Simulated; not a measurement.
# Tl2Au6Rb4, PBEsol with spin-orbit coupling: a self-consistent calculation at fixed positions

Program: an electronic-structure code (development build), plane waves with its own PAW datasets. The cell is strained, with displaced atoms. It was generated, and needn't be a real material.

## Input

Lengths are in Å, energies in eV and positions fractional. Keys for the starting density, mixing and convergence are left out.

```yaml
crystal:
  lattice:
    - [5.814278, 0.113675, -0.131547]
    - [0.135404, 6.559152, 0.06305]
    - [-0.210223, 0.08459, 9.040783]
  atoms:
    - { symbol: Tl, position: [0.246296, 0.503531, 0.571685] }
    - { symbol: Tl, position: [0.754554, 0.503678, 0.425494] }
    - { symbol: Au, position: [0.252127, 0.209713, 0.782711] }
    - { symbol: Au, position: [0.242134, 0.795429, 0.782727] }
    - { symbol: Au, position: [0.754714, 0.790142, 0.21634] }
    - { symbol: Au, position: [0.755773, 0.208662, 0.21338] }
    - { symbol: Au, position: [0.001511, 0.998629, 0.995171] }
    - { symbol: Au, position: [0.497273, 0.995743, 0.002034] }
    - { symbol: Rb, position: [0.253991, 0.999244, 0.373763] }
    - { symbol: Rb, position: [0.748032, 0.001736, 0.622465] }
    - { symbol: Rb, position: [0.255232, 0.499169, 0.13337] }
    - { symbol: Rb, position: [0.752411, 0.505256, 0.861113] }
kpoints:
  mp_grid: { grid: [3, 3, 2], shift: [0.5, 0.0, 0.5] }
magnetization:
  noncollinear: true
  spin_orbit: true
scf:
  occupations: { method: fermi_dirac }
hamiltonian:
  pseudopotentials: { kind: paw_fr }
  xc: pbesol
basis:
  ecutwfc: 420
```

## Result

- Free energy: -113796.8225 eV per cell, -9483.0685 eV per atom (its zero depends on the PAW datasets)
- Energy extrapolated to zero smearing: -113796.7942 eV per cell
- Valence electrons: 176
- k-points at the start of the run: 9
- Spin: spinor wavefunctions, with every site's spin moment under 0.01 μB

Electrons near each atom are the smooth valence density's integral over a sphere (radii in Å: Tl 1.40, Au 1.40, Rb 1.40). The spheres may overlap, only waves up to 11 Å⁻¹ are summed, and the values aren't ionic charges.

| Atom | Electrons |
|---|---|
| Tl 1 | 11.37 |
| Tl 2 | 11.38 |
| Au 3 | 17.87 |
| Au 4 | 17.86 |
| Au 5 | 17.88 |
| Au 6 | 17.83 |
| Au 7 | 17.79 |
| Au 8 | 17.84 |
| Rb 9 | 7.46 |
| Rb 10 | 7.46 |
| Rb 11 | 7.46 |
| Rb 12 | 7.46 |

Long-wave Fourier components of the smooth valence density, as its integral over the cell times exp(-iG·r), in electrons:

| h k l | d, Å | Re | Im |
|---|---|---|---|
| 0 0 1 | 9.032 | 28.7 | 0.29 |
| 0 1 0 | 6.554 | 29.4 | 1.15 |
| 1 0 0 | 5.806 | 1.88 | -0.43 |
| 0 1 1 | 5.357 | 36.4 | 0.61 |
| 0 1 -1 | 5.254 | 36.0 | -0.62 |
| 1 0 -1 | 4.990 | -52.0 | -0.63 |
| 1 0 1 | 4.784 | 51.3 | 0.34 |
| 0 0 2 | 4.516 | -15.0 | -0.16 |
| 1 1 0 | 4.437 | -0.49 | -0.22 |
| 1 -1 0 | 4.261 | 0.10 | -1.32 |
| 1 1 -1 | 4.017 | -5.45 | -0.92 |
| 1 1 1 | 3.949 | 6.88 | -0.04 |
| 1 -1 -1 | 3.926 | -7.35 | -0.62 |
| 1 -1 1 | 3.785 | 8.54 | 0.14 |

This state isn't known to be the ground state.
